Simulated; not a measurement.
# Sm2Nd2Cl8, PBE: a self-consistent calculation at fixed positions

Program: an electronic-structure code (development build), plane waves with its own PAW datasets. The cell is a known structure type with other elements put in, at an estimated volume. It was generated, and needn't be a real material.

## Input

Lengths are in Å, energies in eV and positions fractional. Keys for the starting density, mixing and convergence are left out.

```yaml
crystal:
  lattice:
    - [-0.534079, 0.0, 6.527138]
    - [6.933587, 0.0, 0.0]
    - [3.199754, 7.147288, 3.263569]
  atoms:
    - { symbol: Sm, position: [0.87922, 0.12922, 0.24156] }
    - { symbol: Sm, position: [0.12078, 0.87078, 0.75844] }
    - { symbol: Nd, position: [0.35381, 0.60381, 0.29238] }
    - { symbol: Nd, position: [0.64619, 0.39619, 0.70762] }
    - { symbol: Cl, position: [0.48739, 0.29209, 0.43102] }
    - { symbol: Cl, position: [0.08159, 0.77689, 0.43102] }
    - { symbol: Cl, position: [0.51261, 0.70791, 0.56898] }
    - { symbol: Cl, position: [0.91841, 0.22311, 0.56898] }
    - { symbol: Cl, position: [0.79063, 0.44823, 0.91134] }
    - { symbol: Cl, position: [0.29803, 0.14043, 0.91134] }
    - { symbol: Cl, position: [0.20937, 0.55177, 0.08866] }
    - { symbol: Cl, position: [0.70197, 0.85957, 0.08866] }
kpoints:
  mp_grid: { grid: [3, 3, 3], shift: [0.0, 0.0, 0.0] }
magnetization:
  spin_polarized: false
scf:
  occupations: { method: fermi_dirac }
  lower_state_search: "off"
hamiltonian:
  pseudopotentials: { kind: paw }
  xc: pbe
basis:
  ecutwfc: 420
```

## Result

- Free energy: -39795.0636 eV per cell, -3316.2553 eV per atom (its zero depends on the PAW datasets)
- Energy extrapolated to zero smearing: -39793.5307 eV per cell
- Valence electrons: 116
- k-points at the start of the run: 10
- Spin: not polarised

Electrons near each atom are the smooth valence density's integral over a sphere (radii in Å: Sm 1.40, Nd 1.40, Cl 1.28). The spheres may overlap, only waves up to 11 Å⁻¹ are summed, and the values aren't ionic charges.

| Atom | Electrons |
|---|---|
| Sm 1 | 13.70 |
| Sm 2 | 13.70 |
| Nd 3 | 12.05 |
| Nd 4 | 12.05 |
| Cl 5 | 6.34 |
| Cl 6 | 6.34 |
| Cl 7 | 6.34 |
| Cl 8 | 6.34 |
| Cl 9 | 6.37 |
| Cl 10 | 6.37 |
| Cl 11 | 6.37 |
| Cl 12 | 6.37 |

Long-wave Fourier components of the smooth valence density, as its integral over the cell times exp(-iG·r), in electrons:

| h k l | d, Å | Re | Im |
|---|---|---|---|
| 0 0 1 | 7.147 | -6.24 | 0.00 |
| 0 1 0 | 6.222 | -4.57 | 0.00 |
| 0 1 1 | 6.222 | 4.57 | 0.00 |
| 1 0 0 | 5.937 | 3.50 | 0.00 |
| 1 0 1 | 5.937 | 3.50 | 0.00 |
| 1 -1 1 | 4.070 | 40.3 | 0.00 |
| 1 -1 -1 | 4.070 | -40.3 | 0.00 |
| 0 1 2 | 3.923 | -2.57 | 0.00 |
| 0 1 -1 | 3.923 | 2.57 | 0.00 |
| 1 0 2 | 3.849 | 5.11 | 0.00 |
| 1 0 -1 | 3.849 | 5.11 | 0.00 |
| 1 1 0 | 3.846 | 37.5 | 0.00 |
| 1 1 2 | 3.846 | -37.5 | 0.00 |
| 0 0 2 | 3.574 | -15.3 | 0.00 |

This state isn't known to be the ground state.
